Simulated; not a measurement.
# Fe10Si6, PBE: a self-consistent calculation at fixed positions

Program: an electronic-structure code (development build), plane waves with its own PAW datasets. The cell is strained, with displaced atoms. It was generated, and needn't be a real material.

## Input

Lengths are in Å, energies in eV and positions fractional. Keys for the starting density, mixing and convergence are left out.

```yaml
crystal:
  lattice:
    - [6.837134, -0.028576, 0.154345]
    - [-3.443314, 5.850254, -0.089855]
    - [0.107784, -0.010227, 4.653705]
  atoms:
    - { symbol: Fe, position: [0.330397, 0.657423, 0.9944] }
    - { symbol: Fe, position: [0.643337, 0.304277, 0.504012] }
    - { symbol: Fe, position: [0.640942, 0.322222, 0.013987] }
    - { symbol: Fe, position: [0.338155, 0.669151, 0.515399] }
    - { symbol: Fe, position: [0.208893, 0.982511, 0.262118] }
    - { symbol: Fe, position: [0.198514, 0.223824, 0.74078] }
    - { symbol: Fe, position: [0.033984, 0.243532, 0.214342] }
    - { symbol: Fe, position: [0.769165, 0.982947, 0.776547] }
    - { symbol: Fe, position: [0.782842, 0.78846, 0.236743] }
    - { symbol: Fe, position: [0.991844, 0.766908, 0.723464] }
    - { symbol: Si, position: [0.588764, 0.982697, 0.267173] }
    - { symbol: Si, position: [0.598182, 0.608554, 0.733596] }
    - { symbol: Si, position: [0.994824, 0.594821, 0.27021] }
    - { symbol: Si, position: [0.407478, 0.020236, 0.771898] }
    - { symbol: Si, position: [0.38092, 0.405088, 0.229928] }
    - { symbol: Si, position: [0.999827, 0.416847, 0.764757] }
kpoints:
  mp_grid: { grid: [3, 3, 4], shift: [0.0, 0.0, 0.5] }
magnetization:
  spin_polarized: false
scf:
  occupations: { method: fermi_dirac }
  lower_state_search: "off"
hamiltonian:
  pseudopotentials: { kind: paw }
  xc: pbe
basis:
  ecutwfc: 420
```

## Result

- Free energy: -48622.0439 eV per cell, -3038.8777 eV per atom (its zero depends on the PAW datasets)
- Energy extrapolated to zero smearing: -48621.6219 eV per cell
- Valence electrons: 184
- k-points at the start of the run: 18
- Spin: not polarised

Electrons near each atom are the smooth valence density's integral over a sphere (radii in Å: Fe 1.40, Si 1.40). The spheres may overlap, only waves up to 11 Å⁻¹ are summed, and the values aren't ionic charges.

| Atom | Electrons |
|---|---|
| Fe 1 | 16.64 |
| Fe 2 | 16.46 |
| Fe 3 | 16.45 |
| Fe 4 | 16.60 |
| Fe 5 | 15.91 |
| Fe 6 | 15.91 |
| Fe 7 | 16.10 |
| Fe 8 | 15.96 |
| Fe 9 | 15.90 |
| Fe 10 | 15.98 |
| Si 11 | 4.01 |
| Si 12 | 4.07 |
| Si 13 | 3.96 |
| Si 14 | 4.11 |
| Si 15 | 4.31 |
| Si 16 | 3.99 |

Long-wave Fourier components of the smooth valence density, as its integral over the cell times exp(-iG·r), in electrons:

| h k l | d, Å | Re | Im |
|---|---|---|---|
| 1 -1 0 | 5.917 | 9.06 | 2.64 |
| 1 0 0 | 5.875 | 5.31 | -4.23 |
| 0 1 0 | 5.836 | 6.83 | 1.26 |
| 0 0 1 | 4.650 | 2.43 | 0.98 |
| 1 -1 1 | 3.732 | -0.85 | 6.35 |
| 1 0 1 | 3.714 | -0.90 | 2.68 |
| 0 1 -1 | 3.644 | 1.03 | -2.68 |
| 0 1 1 | 3.630 | -2.92 | -4.09 |
| 1 -1 -1 | 3.584 | 6.44 | 8.02 |
| 1 0 -1 | 3.582 | 2.68 | 3.37 |
| 2 -1 0 | 3.416 | 38.2 | 2.59 |
| 1 -2 0 | 3.393 | 30.0 | -3.80 |
| 1 1 0 | 3.369 | 24.9 | 7.85 |
| 2 -2 0 | 2.959 | -41.3 | 8.61 |

This state isn't known to be the ground state.
